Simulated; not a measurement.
# K2Sb2O4, r2SCAN: a self-consistent calculation at fixed positions

Program: an electronic-structure code (development build), plane waves with its own PAW datasets. The cell is a known structure type with other elements put in, then strained and with its atoms displaced. It was generated, and needn't be a real material.

## Input

Lengths are in Å, energies in eV and positions fractional. Keys for the starting density, mixing and convergence are left out.

```yaml
crystal:
  lattice:
    - [4.025778, 4.728017, -0.160986]
    - [3.93606, -4.653632, 0.054433]
    - [2.957904, 0.13141, -4.570157]
  atoms:
    - { symbol: K, position: [0.644647, 0.354674, 0.752778] }
    - { symbol: K, position: [0.344869, 0.650541, 0.251069] }
    - { symbol: Sb, position: [0.062013, 0.922219, 0.744317] }
    - { symbol: Sb, position: [0.908795, 0.075736, 0.247877] }
    - { symbol: O, position: [0.779842, 0.878223, 0.713409] }
    - { symbol: O, position: [0.134958, 0.218478, 0.795274] }
    - { symbol: O, position: [0.218746, 0.138934, 0.273246] }
    - { symbol: O, position: [0.863365, 0.783045, 0.208968] }
kpoints:
  mp_grid: { grid: [4, 4, 4], shift: [0.5, 0.0, 0.5] }
magnetization:
  spin_polarized: false
scf:
  occupations: { method: fermi_dirac }
  lower_state_search: "off"
hamiltonian:
  pseudopotentials: { kind: paw }
  xc: r2scan
basis:
  ecutwfc: 500
```

## Result

- Free energy: -18359.4330 eV per cell, -2294.9291 eV per atom (its zero depends on the PAW datasets)
- Energy extrapolated to zero smearing: -18359.4330 eV per cell
- Valence electrons: 72
- k-points at the start of the run: 32
- Spin: not polarised

Electrons near each atom are the smooth valence density's integral over a sphere (radii in Å: K 1.40, Sb 1.40, O 0.95). The spheres may overlap, only waves up to 11 Å⁻¹ are summed, and the values aren't ionic charges.

| Atom | Electrons |
|---|---|
| K 1 | 7.81 |
| K 2 | 7.81 |
| Sb 3 | 13.84 |
| Sb 4 | 13.71 |
| O 5 | 5.85 |
| O 6 | 5.78 |
| O 7 | 5.74 |
| O 8 | 5.82 |

Long-wave Fourier components of the smooth valence density, as the integral over the cell of the density times exp(-iG·r), in electrons:

| h k l | d, Å | Re | Im |
|---|---|---|---|
| 0 1 0 | 5.434 | 23.0 | -0.17 |
| 1 0 0 | 5.387 | 22.6 | 1.69 |
| 1 0 1 | 4.759 | -1.48 | 0.42 |
| 1 -1 0 | 4.686 | 27.6 | 1.51 |
| 0 1 1 | 4.572 | 1.29 | -0.74 |
| 0 0 1 | 4.527 | 0.66 | -0.14 |
| 1 1 1 | 3.893 | -0.94 | -0.05 |
| 1 -1 1 | 3.333 | 17.1 | 1.43 |
| 1 1 0 | 3.313 | 18.3 | 2.34 |
| 1 -1 -1 | 3.184 | -15.3 | -1.33 |
| 2 0 1 | 3.037 | 30.7 | 3.44 |
| 0 2 1 | 2.954 | -31.7 | 0.43 |
| 0 1 -1 | 2.917 | -2.53 | -0.68 |
| 1 0 -1 | 2.858 | 2.82 | -0.64 |

This state isn't known to be the ground state.
